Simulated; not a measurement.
# Os4Th2, PBE: a self-consistent calculation at fixed positions

Program: an electronic-structure code (development build), plane waves with its own PAW datasets. The cell is strained, with displaced atoms. It was generated, and needn't be a real material.

## Input

Lengths are in Å, energies in eV and positions fractional. Keys for the starting density, mixing and convergence are left out.

```yaml
crystal:
  lattice:
    - [0.01381, 3.937652, 3.885468]
    - [3.929999, -0.027692, 3.92697]
    - [3.887208, 3.936363, 0.015099]
  atoms:
    - { symbol: Os, position: [0.617333, 0.599381, 0.624235], spin: 2, spin_axis: [0.3124, 0.7929, 0.52318] }
    - { symbol: Os, position: [0.129113, 0.633014, 0.601955], spin: 2, spin_axis: [0.64821, -0.1258, 0.751] }
    - { symbol: Os, position: [0.612452, 0.654717, 0.108706], spin: 2, spin_axis: [0.40029, 0.85497, 0.32984] }
    - { symbol: Os, position: [0.636961, 0.097949, 0.639111], spin: 2, spin_axis: [0.74195, 0.31527, -0.5917] }
    - { symbol: Th, position: [0.021799, 0.98192, 0.005091] }
    - { symbol: Th, position: [0.228125, 0.266771, 0.252366] }
kpoints:
  mp_grid: { grid: [4, 4, 4], shift: [0.5, 0.0, 0.5] }
magnetization:
  noncollinear: true
  spin_orbit: false
scf:
  occupations: { method: fermi_dirac }
hamiltonian:
  pseudopotentials: { kind: paw }
  xc: pbe
basis:
  ecutwfc: 420
```

## Result

- Free energy: -72006.6475 eV per cell, -12001.1079 eV per atom (its zero depends on the PAW datasets)
- Energy extrapolated to zero smearing: -72006.5533 eV per cell
- Valence electrons: 88
- k-points at the start of the run: 64
- Spin: spinor wavefunctions, with every site's spin moment under 0.01 μB

Electrons near each atom are the smooth valence density's integral over a sphere (radii in Å: Os 1.40, Th 1.40). The spheres may overlap, only waves up to 11 Å⁻¹ are summed, and the values aren't ionic charges.

| Atom | Electrons |
|---|---|
| Os 1 | 14.86 |
| Os 2 | 14.89 |
| Os 3 | 14.91 |
| Os 4 | 14.89 |
| Th 5 | 8.67 |
| Th 6 | 8.67 |

Long-wave Fourier components of the smooth valence density, as its integral over the cell times exp(-iG·r), in electrons:

| h k l | d, Å | Re | Im |
|---|---|---|---|
| 0 1 0 | 4.566 | -8.91 | 13.2 |
| 1 1 1 | 4.524 | -11.9 | -9.70 |
| 1 0 0 | 4.502 | -10.1 | 8.72 |
| 0 0 1 | 4.500 | -10.0 | 10.4 |
| 1 0 1 | 3.951 | -4.73 | -1.90 |
| 0 1 1 | 3.901 | 3.02 | 1.34 |
| 1 1 0 | 3.898 | 0.93 | -0.10 |
| 1 -1 0 | 2.786 | 6.02 | 3.09 |
| 0 1 -1 | 2.784 | 6.62 | 0.10 |
| 1 2 1 | 2.778 | 6.85 | -6.14 |
| 1 1 2 | 2.766 | 6.21 | -1.86 |
| 2 1 1 | 2.766 | 6.35 | -2.64 |
| 1 0 -1 | 2.738 | 6.09 | 2.23 |
| 1 -1 1 | 2.389 | 13.0 | -10.2 |

This state isn't known to be the ground state.
